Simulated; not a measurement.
# Al3Y3Ge2Ni, a composed functional: a self-consistent calculation at fixed positions

Program: an electronic-structure code (development build), plane waves with its own PAW datasets. The cell is strained, with displaced atoms. It was generated, and needn't be a real material.

## Input

Lengths are in Å, energies in eV and positions fractional. Keys for the starting density, mixing and convergence are left out.

```yaml
crystal:
  lattice:
    - [6.844985, -0.015024, -0.00692]
    - [-0.015024, 6.993264, 0.014039]
    - [-0.00414, 0.008399, 4.131513]
  atoms:
    - { symbol: Al, position: [0.238036, 0.999293, 0.473635] }
    - { symbol: Al, position: [0.761706, 0.777595, 0.497665] }
    - { symbol: Al, position: [0.999199, 0.230562, 0.49017] }
    - { symbol: "Y", position: [0.59934, 0.998965, 0.004804] }
    - { symbol: "Y", position: [0.395564, 0.415967, 0.019929] }
    - { symbol: "Y", position: [0.011833, 0.59593, 0.997751] }
    - { symbol: Ge, position: [0.3452, 0.667259, 0.496717] }
    - { symbol: Ge, position: [0.650384, 0.324295, 0.490815] }
    - { symbol: Ni, position: [0.000675, 0.994164, 0.992959] }
kpoints:
  mp_grid: { grid: [3, 3, 4], shift: [0.5, 0.5, 0.0] }
magnetization:
  spin_polarized: false
scf:
  occupations: { method: fermi_dirac }
  lower_state_search: "off"
hamiltonian:
  pseudopotentials: { kind: paw }
  xc: { exchange: slater, correlation: lda }
basis:
  ecutwfc: 420
```

## Result

- Free energy: -26980.6623 eV per cell, -2997.8514 eV per atom (its zero depends on the PAW datasets)
- Energy extrapolated to zero smearing: -26980.5436 eV per cell
- Valence electrons: 88
- k-points at the start of the run: 19
- Spin: not polarised

Electrons near each atom are the smooth valence density's integral over a sphere (radii in Å: Al 1.40, Y 1.40, Ge 1.40, Ni 1.38). The spheres may overlap, only waves up to 11 Å⁻¹ are summed, and the values aren't ionic charges.

| Atom | Electrons |
|---|---|
| Al 1 | 2.20 |
| Al 2 | 2.01 |
| Al 3 | 2.17 |
| Y 4 | 8.98 |
| Y 5 | 9.10 |
| Y 6 | 8.95 |
| Ge 7 | 13.09 |
| Ge 8 | 13.02 |
| Ni 9 | 17.53 |

Long-wave Fourier components of the smooth valence density, as its integral over the cell times exp(-iG·r), in electrons:

| h k l | d, Å | Re | Im |
|---|---|---|---|
| 0 1 0 | 6.993 | 1.29 | 0.97 |
| 1 0 0 | 6.845 | -0.89 | -1.15 |
| 1 -1 0 | 4.902 | 1.96 | 1.36 |
| 1 1 0 | 4.881 | 29.0 | 15.7 |
| 0 0 1 | 4.131 | 10.3 | -1.56 |
| 0 1 1 | 3.563 | 18.4 | 2.60 |
| 0 1 -1 | 3.551 | 20.1 | 0.01 |
| 1 0 -1 | 3.540 | 22.2 | -2.38 |
| 1 0 1 | 3.534 | 21.8 | 1.50 |
| 0 2 0 | 3.497 | 13.4 | 0.25 |
| 2 0 0 | 3.422 | 15.9 | -1.10 |
| 1 -1 -1 | 3.166 | 18.6 | 0.08 |
| 1 1 1 | 3.156 | -11.4 | 12.2 |
| 1 -1 1 | 3.153 | 18.3 | 0.71 |

This state isn't known to be the ground state.
